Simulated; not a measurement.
# Dy4CdInGe4, PBE +U: a self-consistent calculation at fixed positions

Program: an electronic-structure code (development build), plane waves with its own PAW datasets. The cell is a crystal's, with a point defect. It was generated, and needn't be a real material.

## Input

Lengths are in Å, energies in eV and positions fractional. Keys for the starting density, mixing and convergence are left out.

```yaml
crystal:
  lattice:
    - [7.427611, -0.06312, -0.20317]
    - [-0.06312, 7.267549, 0.014469]
    - [-0.116103, 0.008268, 4.053973]
  symmetry: { detect: false, time_reversal: true }
  atoms:
    - { symbol: Dy, position: [0.173861, 0.674483, 0.513241] }
    - { symbol: Dy, position: [0.3124, 0.175462, 0.488725] }
    - { symbol: Dy, position: [0.820758, 0.321974, 0.485986] }
    - { symbol: Dy, position: [0.674363, 0.816488, 0.478597] }
    - { symbol: Cd, position: [0.006109, 0.000615, 0.973272] }
    - { symbol: In, position: [0.506653, 0.50075, 0.015772] }
    - { symbol: Ge, position: [0.385519, 0.880924, 0.014795] }
    - { symbol: Ge, position: [0.129768, 0.392012, 0.99951] }
    - { symbol: Ge, position: [0.635876, 0.127875, 0.020964] }
    - { symbol: Ge, position: [0.879257, 0.626744, 0.003209] }
kpoints:
  mp_grid: { grid: [3, 3, 5], shift: [0.5, 0.5, 0.5] }
magnetization:
  spin_polarized: false
scf:
  occupations: { method: cold, width: 0.1911 }
hamiltonian:
  pseudopotentials: { kind: paw }
  xc: pbe
  hubbard:
    projectors: all-electron-ortho-atomic
    sites: [{ species: Cd, l: d, u_eff: 5.36 }]
basis:
  ecutwfc: 420
```

## Result

- Free energy: -73443.5487 eV per cell, -7344.3549 eV per atom (its zero depends on the PAW datasets)
- Energy extrapolated to zero smearing: -73443.3272 eV per cell
- Valence electrons: 169
- k-points at the start of the run: 23
- Spin: not polarised

Electrons near each atom are the smooth valence density's integral over a sphere (radii in Å: Dy 1.40, Cd 1.40, In 1.40, Ge 1.40). The spheres may overlap, only waves up to 11 Å⁻¹ are summed, and the values aren't ionic charges.

| Atom | Electrons |
|---|---|
| Dy 1 | 17.96 |
| Dy 2 | 17.96 |
| Dy 3 | 18.02 |
| Dy 4 | 17.97 |
| Cd 5 | 18.77 |
| In 6 | 11.49 |
| Ge 7 | 13.10 |
| Ge 8 | 13.13 |
| Ge 9 | 13.12 |
| Ge 10 | 13.12 |

Eigenvalues of the Hubbard occupation matrices (for one spin):

- Cd 5 4d: 0.99 0.99 0.99 0.99 1.00

Long-wave Fourier components of the smooth valence density, as its integral over the cell times exp(-iG·r), in electrons:

| h k l | d, Å | Re | Im |
|---|---|---|---|
| 1 0 0 | 7.418 | 7.82 | 0.14 |
| 0 1 0 | 7.267 | 5.53 | 0.82 |
| 1 -1 0 | 5.236 | -9.71 | 0.11 |
| 1 1 0 | 5.147 | -9.84 | -0.75 |
| 0 0 1 | 4.049 | 9.30 | -4.20 |
| 2 0 0 | 3.709 | -12.1 | -4.08 |
| 1 0 -1 | 3.641 | 1.78 | -5.53 |
| 0 2 0 | 3.633 | -8.90 | -1.76 |
| 0 1 1 | 3.542 | 4.53 | 1.00 |
| 0 1 -1 | 3.532 | 7.49 | -0.14 |
| 1 0 1 | 3.474 | 9.08 | 6.76 |
| 2 -1 0 | 3.326 | -3.77 | -3.70 |
| 1 -2 0 | 3.285 | 16.4 | -1.47 |
| 2 1 0 | 3.281 | 15.7 | 5.93 |

This state isn't known to be the ground state.
